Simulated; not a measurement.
# O2H2Na2, PBE: a self-consistent calculation at fixed positions

Program: an electronic-structure code (development build), plane waves with its own PAW datasets. The cell is strained, with displaced atoms. It was generated, and needn't be a real material.

## Input

Lengths are in Å, energies in eV and positions fractional. Keys for the starting density, mixing and convergence are left out.

```yaml
crystal:
  lattice:
    - [3.334294, -0.069438, -0.076167]
    - [-0.071514, 3.389853, 0.058922]
    - [1.14123, 0.071303, 5.819071]
  atoms:
    - { symbol: O, position: [0.161263, 0.237938, 0.209874] }
    - { symbol: O, position: [0.812815, 0.745898, 0.758975] }
    - { symbol: H, position: [0.069785, 0.243894, 0.38223] }
    - { symbol: H, position: [0.907852, 0.732259, 0.624947] }
    - { symbol: Na, position: [0.330563, 0.277763, 0.800408] }
    - { symbol: Na, position: [0.71463, 0.755559, 0.182686] }
kpoints:
  mp_grid: { grid: [6, 5, 3], shift: [0.5, 0.0, 0.5] }
magnetization:
  spin_polarized: false
scf:
  occupations: { method: fermi_dirac }
  lower_state_search: "off"
hamiltonian:
  pseudopotentials: { kind: paw }
  xc: pbe
basis:
  ecutwfc: 420
```

## Result

- Free energy: -4141.2284 eV per cell, -690.2047 eV per atom (its zero depends on the PAW datasets)
- Energy extrapolated to zero smearing: -4141.2284 eV per cell
- Valence electrons: 32
- k-points at the start of the run: 45
- Spin: not polarised

Electrons near each atom are the smooth valence density's integral over a sphere (radii in Å: O 0.95, H 0.66, Na 1.40). The spheres may overlap, only waves up to 11 Å⁻¹ are summed, and the values aren't ionic charges.

| Atom | Electrons |
|---|---|
| O 1 | 5.77 |
| O 2 | 6.00 |
| H 3 | 0.96 |
| H 4 | 1.61 |
| Na 5 | 8.44 |
| Na 6 | 8.44 |

Long-wave Fourier components of the smooth valence density, as its integral over the cell times exp(-iG·r), in electrons:

| h k l | d, Å | Re | Im |
|---|---|---|---|
| 0 0 1 | 5.841 | 6.51 | 0.52 |
| 0 1 0 | 3.386 | -0.76 | 0.16 |
| 1 0 0 | 3.284 | 0.56 | 1.19 |
| 1 0 1 | 3.098 | 1.49 | -2.26 |
| 0 1 1 | 2.972 | 2.37 | -1.98 |
| 0 0 2 | 2.921 | -18.4 | -2.74 |
| 0 1 -1 | 2.889 | -2.80 | 1.63 |
| 1 0 -1 | 2.674 | -4.67 | 2.28 |
| 1 -1 0 | 2.415 | 18.7 | -0.27 |
| 1 0 2 | 2.395 | 6.06 | -1.87 |
| 1 -1 1 | 2.317 | 11.6 | 0.70 |
| 1 1 0 | 2.304 | -17.0 | 1.74 |
| 1 1 1 | 2.255 | -12.5 | 0.53 |
| 0 1 2 | 2.248 | 6.98 | -0.57 |

This state isn't known to be the ground state.
